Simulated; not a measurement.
# Sr2Cd4Sb4, r2SCAN: a self-consistent calculation at fixed positions

Program: an electronic-structure code (development build), plane waves with its own PAW datasets. The cell is strained, with displaced atoms. It was generated, and needn't be a real material.

## Input

Lengths are in Å, energies in eV and positions fractional. Keys for the starting density, mixing and convergence are left out.

```yaml
crystal:
  lattice:
    - [6.841194, 3.867612, -0.087353]
    - [-2.332914, 3.958572, 0.007784]
    - [-0.079015, -0.03069, 7.65907]
  atoms:
    - { symbol: Sr, position: [0.00836, 0.992557, 0.993801] }
    - { symbol: Sr, position: [0.500775, 0.48928, 0.991416] }
    - { symbol: Cd, position: [0.161444, 0.513218, 0.637826] }
    - { symbol: Cd, position: [0.669247, 0.018698, 0.624993] }
    - { symbol: Cd, position: [0.333086, 0.009834, 0.372295] }
    - { symbol: Cd, position: [0.840031, 0.524815, 0.354318] }
    - { symbol: Sb, position: [0.181578, 0.502409, 0.259106] }
    - { symbol: Sb, position: [0.671368, 0.0113, 0.254662] }
    - { symbol: Sb, position: [0.322286, 0.990091, 0.749379] }
    - { symbol: Sb, position: [0.828093, 0.495052, 0.765279] }
kpoints:
  mp_grid: { grid: [3, 4, 3], shift: [0.0, 0.5, 0.0] }
magnetization:
  spin_polarized: false
scf:
  occupations: { method: fermi_dirac, width: 0.066 }
  lower_state_search: "off"
hamiltonian:
  pseudopotentials: { kind: paw }
  xc: r2scan
basis:
  ecutwfc: 500
```

## Result

- Free energy: -66185.2119 eV per cell, -6618.5212 eV per atom (its zero depends on the PAW datasets)
- Energy extrapolated to zero smearing: -66185.2118 eV per cell
- Valence electrons: 160
- k-points at the start of the run: 18
- Spin: not polarised

Electrons near each atom are the smooth valence density's integral over a sphere (radii in Å: Sr 1.40, Cd 1.40, Sb 1.40). The spheres may overlap, only waves up to 11 Å⁻¹ are summed, and the values aren't ionic charges.

| Atom | Electrons |
|---|---|
| Sr 1 | 8.07 |
| Sr 2 | 8.06 |
| Cd 3 | 18.83 |
| Cd 4 | 18.78 |
| Cd 5 | 18.83 |
| Cd 6 | 18.79 |
| Sb 7 | 13.34 |
| Sb 8 | 13.32 |
| Sb 9 | 13.36 |
| Sb 10 | 13.32 |

Long-wave Fourier components of the smooth valence density, as its integral over the cell times exp(-iG·r), in electrons:

| h k l | d, Å | Re | Im |
|---|---|---|---|
| 1 0 0 | 7.856 | 1.14 | -0.98 |
| 0 0 1 | 7.658 | -32.3 | -0.02 |
| 1 0 -1 | 5.545 | -0.39 | 0.57 |
| 1 0 1 | 5.424 | 2.06 | 2.29 |
| 0 1 0 | 4.594 | 0.08 | 0.55 |
| 1 -1 0 | 3.997 | -41.1 | -4.08 |
| 0 1 1 | 3.945 | -2.49 | -0.40 |
| 1 1 0 | 3.935 | -37.7 | 3.97 |
| 0 1 -1 | 3.934 | -3.69 | -0.60 |
| 2 0 0 | 3.928 | -43.4 | -0.02 |
| 0 0 2 | 3.829 | -37.7 | 4.58 |
| 1 -1 -1 | 3.564 | 33.5 | 1.96 |
| 2 0 -1 | 3.527 | 23.2 | 0.62 |
| 1 -1 1 | 3.523 | 28.1 | -4.41 |

This state isn't known to be the ground state.
